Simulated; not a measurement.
# Nd2Co2SiC, PBE +U: a self-consistent calculation at fixed positions

Program: an electronic-structure code (development build), plane waves with its own PAW datasets. The cell is strained, with displaced atoms. It was generated, and needn't be a real material.

## Input

Lengths are in Å, energies in eV and positions fractional. Keys for the starting density, mixing and convergence are left out.

```yaml
crystal:
  lattice:
    - [-1.920952, 3.01622, 4.463895]
    - [3.737584, -0.093524, 0.017404]
    - [1.77768, 3.155607, -4.62332]
  atoms:
    - { symbol: Nd, position: [0.299941, 0.831913, 0.651851], spin: 3.0 }
    - { symbol: Nd, position: [0.646474, 0.14584, 0.315505], spin: 3.0 }
    - { symbol: Co, position: [0.766522, 0.486281, 0.821391], spin: 3.0 }
    - { symbol: Co, position: [0.242335, 0.55726, 0.199213], spin: 3.0 }
    - { symbol: Si, position: [0.96424, 0.962497, 0.971873], spin: 0.0 }
    - { symbol: C, position: [0.507526, 0.519589, 0.476079], spin: 0.0 }
kpoints:
  mp_grid: { grid: [4, 5, 4], shift: [0.5, 0.5, 0.5] }
magnetization:
  spin_polarized: true
scf:
  occupations: { method: fermi_dirac, width: 0.0464 }
hamiltonian:
  pseudopotentials: { kind: paw }
  xc: pbe
  hubbard:
    projectors: all-electron-ortho-atomic
    sites:
      - { species: Co, l: d, u: 7.05, j: 0.92 }
      - { species: Nd, l: f, u: 8.19, j: 0.49 }
basis:
  ecutwfc: 420
```

## Result

- Free energy: -25794.1789 eV per cell, -4299.0298 eV per atom (its zero depends on the PAW datasets)
- Energy extrapolated to zero smearing: -25794.1668 eV per cell
- Valence electrons: 70
- k-points at the start of the run: 40
- Spin: collinear
- Total spin moment of the cell: about 6.6 μB

Electrons near each atom are the smooth valence density's integral over a sphere (radii in Å: Nd 1.40, Co 1.39, Si 1.40, C 1.06). The spheres may overlap, only waves up to 11 Å⁻¹ are summed, and the values aren't ionic charges. The spin moments are the program's own, from other spheres that don't overlap.

| Atom | Electrons | Spin moment, μB |
|---|---|---|
| Nd 1 | 11.58 | 3.00 |
| Nd 2 | 11.79 | 2.88 |
| Co 3 | 17.21 | 1.58 |
| Co 4 | 17.40 | -1.46 |
| Si 5 | 3.94 | -0.01 |
| C 6 | 4.25 | -0.05 |

Long-wave Fourier components of the smooth valence density, as its integral over the cell times exp(-iG·r), in electrons:

| h k l | d, Å | Re | Im |
|---|---|---|---|
| 0 0 1 | 5.226 | 0.36 | -1.89 |
| 1 0 0 | 4.984 | -8.03 | -0.88 |
| 1 0 -1 | 4.548 | 23.3 | -0.24 |
| 0 1 0 | 3.463 | -18.8 | 4.94 |
| 1 -1 -1 | 3.446 | -21.4 | -4.82 |
| 1 -1 0 | 3.263 | -17.9 | -2.07 |
| 0 1 1 | 3.128 | -13.8 | -0.89 |
| 1 0 1 | 3.080 | -6.12 | 6.52 |
| 1 0 -2 | 2.777 | 25.7 | 1.81 |
| 0 1 -1 | 2.694 | -5.58 | 0.28 |
| 2 0 -1 | 2.667 | 3.89 | 3.17 |
| 0 0 2 | 2.613 | -19.5 | 1.98 |
| 2 -1 -1 | 2.611 | 9.52 | 0.87 |
| 1 -1 -2 | 2.601 | -1.25 | -3.89 |

This state isn't known to be the ground state. An open f shell has many self-consistent states, and a run often ends in a higher one.
